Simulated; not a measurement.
# Ir, a composed functional: a self-consistent calculation at fixed positions

Program: an electronic-structure code (development build), plane waves with its own PAW datasets. The system is an isolated atom, molecule or cluster in a periodic box.

## Input

Lengths are in Å, energies in eV and positions fractional. Keys for the starting density, mixing and convergence are left out.

```yaml
crystal:
  lattice:
    - [11.299254, 0.0, 0.0]
    - [0.0, 10.921147, 0.0]
    - [0.0, 0.0, 11.349953]
  atoms:
    - { symbol: Ir, position: [0.5, 0.5, 0.5], spin: 3.0 }
kpoints:
  mp_grid: { grid: [1, 1, 1], shift: [0, 0, 0] }
magnetization:
  spin_polarized: true
scf:
  occupations: { method: fermi_dirac }
hamiltonian:
  pseudopotentials: { kind: paw }
  xc:
    exchange: pbe
    correlation: pbe
    exx: { coeff: 0.42, omega: 0.137 }
basis:
  ecutwfc: 420
```

## Result

- Free energy: -11932.2696 eV per cell, -11932.2696 eV per atom (its zero depends on the PAW datasets)
- Energy extrapolated to zero smearing: -11932.2696 eV per cell
- Valence electrons: 17
- k-points at the start of the run: 1
- Spin: collinear
- Total spin moment of the cell: about 3.0 μB

Electrons near each atom are the smooth valence density's integral over a sphere (radii in Å: Ir 1.40). The spheres may overlap, only waves up to 11 Å⁻¹ are summed, and the values aren't ionic charges. The spin moments are the program's own, from other spheres that don't overlap.

| Atom | Electrons | Spin moment, μB |
|---|---|---|
| Ir 1 | 15.40 | 3.00 |

Long-wave Fourier components of the smooth valence density, as its integral over the cell times exp(-iG·r), in electrons:

| h k l | d, Å | Re | Im |
|---|---|---|---|
| 0 0 1 | 11.350 | -16.3 | 0.00 |
| 1 0 0 | 11.299 | -16.3 | 0.00 |
| 0 1 0 | 10.921 | -16.2 | 0.00 |
| 1 0 1 | 8.008 | 15.6 | 0.00 |
| 1 0 -1 | 8.008 | 15.6 | 0.00 |
| 0 1 1 | 7.870 | 15.6 | 0.00 |
| 0 1 -1 | 7.870 | 15.6 | 0.00 |
| 1 1 0 | 7.853 | 15.6 | 0.00 |
| 1 -1 0 | 7.853 | 15.6 | 0.00 |
| 1 1 1 | 6.458 | -15.0 | 0.00 |
| 1 1 -1 | 6.458 | -15.0 | 0.00 |
| 1 -1 1 | 6.458 | -15.0 | 0.00 |
| 1 -1 -1 | 6.458 | -15.0 | 0.00 |
| 0 0 2 | 5.675 | 14.4 | 0.00 |

This state isn't known to be the ground state.
